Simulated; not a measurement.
# Na2Ni2Br2, a composed functional: a self-consistent calculation at fixed positions

Program: an electronic-structure code (development build), plane waves with its own PAW datasets. The cell is a known structure type with other elements put in, at an estimated volume. It was generated, and needn't be a real material.

## Input

Lengths are in Å, energies in eV and positions fractional. Keys for the starting density, mixing and convergence are left out.

```yaml
crystal:
  lattice:
    - [3.813145, 0.0, 0.0]
    - [0.0, 3.813145, 0.0]
    - [0.0, 0.0, 7.788573]
  atoms:
    - { symbol: Na, position: [0.0, 0.5, 0.145] }
    - { symbol: Na, position: [0.5, 0.0, 0.855] }
    - { symbol: Ni, position: [0.0, 0.0, 0.0] }
    - { symbol: Ni, position: [0.5, 0.5, 0.0] }
    - { symbol: Br, position: [0.0, 0.5, 0.66] }
    - { symbol: Br, position: [0.5, 0.0, 0.34] }
kpoints:
  mp_grid: { grid: [3, 3, 2], shift: [0, 0, 0] }
magnetization:
  spin_polarized: false
scf:
  occupations: { method: cold, width: 0.015 }
hamiltonian:
  pseudopotentials: { kind: paw }
  xc: { preset: r2scan0, exx: 0.341 }
basis:
  ecutwfc: 500
```

## Result

The hybrid ran on the mesh above. Its free energy and density were then corrected to a 5×5×3 mesh, by adding the change that an r2SCAN run showed between the two meshes.

- Free energy: -20239.3181 eV per cell, -3373.2197 eV per atom (its zero depends on the PAW datasets)
- Valence electrons: 68
- k-points at the start of the run: 6
- Spin: not polarised

Electrons near each atom are the smooth valence density's integral over a sphere (radii in Å: Na 1.40, Ni 1.38, Br 1.40). The spheres may overlap, only waves up to 11 Å⁻¹ are summed, and the values aren't ionic charges.

| Atom | Electrons |
|---|---|
| Na 1 | 8.92 |
| Na 2 | 8.92 |
| Ni 3 | 17.62 |
| Ni 4 | 17.62 |
| Br 5 | 5.98 |
| Br 6 | 5.98 |

Long-wave Fourier components of the smooth valence density, as its integral over the cell times exp(-iG·r), in electrons:

| h k l | d, Å | Re | Im |
|---|---|---|---|
| 0 0 1 | 7.789 | 38.0 | 0.00 |
| 0 0 2 | 3.894 | 23.3 | 0.00 |
| 0 1 1 | 3.425 | 0.00 | 4.95 |
| 0 1 -1 | 3.425 | 0.00 | -4.95 |
| 1 0 1 | 3.425 | 0.00 | -4.95 |
| 1 0 -1 | 3.425 | 0.00 | 4.95 |
| 0 1 2 | 2.724 | 0.00 | 16.5 |
| 0 1 -2 | 2.724 | 0.00 | -16.5 |
| 1 0 2 | 2.724 | 0.00 | -16.5 |
| 1 0 -2 | 2.724 | 0.00 | 16.5 |
| 1 1 0 | 2.696 | 8.99 | 0.00 |
| 1 -1 0 | 2.696 | 8.99 | 0.00 |
| 0 0 3 | 2.596 | 18.6 | 0.00 |
| 1 1 1 | 2.548 | 19.7 | 0.00 |

This state isn't known to be the ground state.
